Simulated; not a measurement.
# Sn4Si2As10, PBE: a self-consistent calculation at fixed positions

Program: an electronic-structure code (development build), plane waves with its own PAW datasets. The cell is a slab in vacuum. It was generated, and needn't be a real material.

## Input

Lengths are in Å, energies in eV and positions fractional. Keys for the starting density, mixing and convergence are left out.

```yaml
crystal:
  lattice:
    - [5.324361, 0.0, 0.0]
    - [4.2e-05, 10.88761, 0.0]
    - [0.0, 0.0, 21.40256555]
  atoms:
    - { symbol: Sn, position: [0.626368, 0.564797, 0.39415957] }
    - { symbol: Sn, position: [0.091202, 0.213, 0.39686112] }
    - { symbol: Sn, position: [0.108089, 0.687372, 0.48347273] }
    - { symbol: Sn, position: [0.612245, 0.051207, 0.48862358] }
    - { symbol: Si, position: [0.869009, 0.378385, 0.55728501] }
    - { symbol: Si, position: [0.399745, 0.398046, 0.56728827] }
    - { symbol: As, position: [0.352814, 0.892715, 0.56727904] }
    - { symbol: As, position: [0.894092, 0.8869, 0.55967178] }
    - { symbol: As, position: [0.114126, 0.946452, 0.42109265] }
    - { symbol: As, position: [0.596904, 0.167306, 0.58758756] }
    - { symbol: As, position: [0.680292, 0.279052, 0.4473109] }
    - { symbol: As, position: [0.651516, 0.587741, 0.52169305] }
    - { symbol: As, position: [0.063995, 0.450426, 0.44966569] }
    - { symbol: As, position: [0.085881, 0.148329, 0.53617995] }
    - { symbol: As, position: [0.622729, 0.784453, 0.41408652] }
    - { symbol: As, position: [0.14609, 0.61643, 0.60584043] }
kpoints:
  mp_grid: { grid: [4, 2, 1], shift: [0.5, 0.5, 0.0] }
magnetization:
  spin_polarized: false
scf:
  occupations: { method: fermi_dirac }
hamiltonian:
  pseudopotentials: { kind: paw }
  xc: pbe
basis:
  ecutwfc: 420
efield:
  axis: 3
  dipole_correction: true
```

## Result

- Free energy: -73919.0484 eV per cell, -4619.9405 eV per atom (its zero depends on the PAW datasets)
- Energy extrapolated to zero smearing: -73918.8288 eV per cell
- Valence electrons: 214
- k-points at the start of the run: 4
- Spin: not polarised

Electrons near each atom are the smooth valence density's integral over a sphere (radii in Å: Sn 1.40, Si 1.40, As 1.40). The spheres may overlap, only waves up to 11 Å⁻¹ are summed, and the values aren't ionic charges.

| Atom | Electrons |
|---|---|
| Sn 1 | 12.27 |
| Sn 2 | 12.18 |
| Sn 3 | 12.23 |
| Sn 4 | 12.38 |
| Si 5 | 3.12 |
| Si 6 | 2.98 |
| As 7 | 13.85 |
| As 8 | 13.87 |
| As 9 | 13.64 |
| As 10 | 13.94 |
| As 11 | 14.03 |
| As 12 | 13.93 |
| As 13 | 13.99 |
| As 14 | 13.79 |
| As 15 | 13.88 |
| As 16 | 13.69 |

Long-wave Fourier components of the smooth valence density, as its integral over the cell times exp(-iG·r), in electrons:

| h k l | d, Å | Re | Im |
|---|---|---|---|
| 0 0 1 | 21.403 | -191 | -6.59 |
| 0 1 0 | 10.888 | 8.25 | 7.59 |
| 0 0 2 | 10.701 | 133 | 9.69 |
| 0 1 1 | 9.704 | -11.9 | -0.12 |
| 0 1 -1 | 9.704 | -5.48 | -12.5 |
| 0 1 2 | 7.632 | 14.4 | -8.76 |
| 0 1 -2 | 7.632 | 3.82 | 15.0 |
| 0 0 3 | 7.134 | -59.3 | -7.91 |
| 0 1 3 | 5.967 | -13.2 | 17.1 |
| 0 1 -3 | 5.967 | -1.49 | -15.7 |
| 0 2 0 | 5.444 | -1.93 | -20.1 |
| 0 0 4 | 5.351 | -4.45 | 2.45 |
| 1 0 0 | 5.324 | 11.4 | 8.41 |
| 0 2 1 | 5.276 | 8.05 | 20.0 |

This state isn't known to be the ground state.
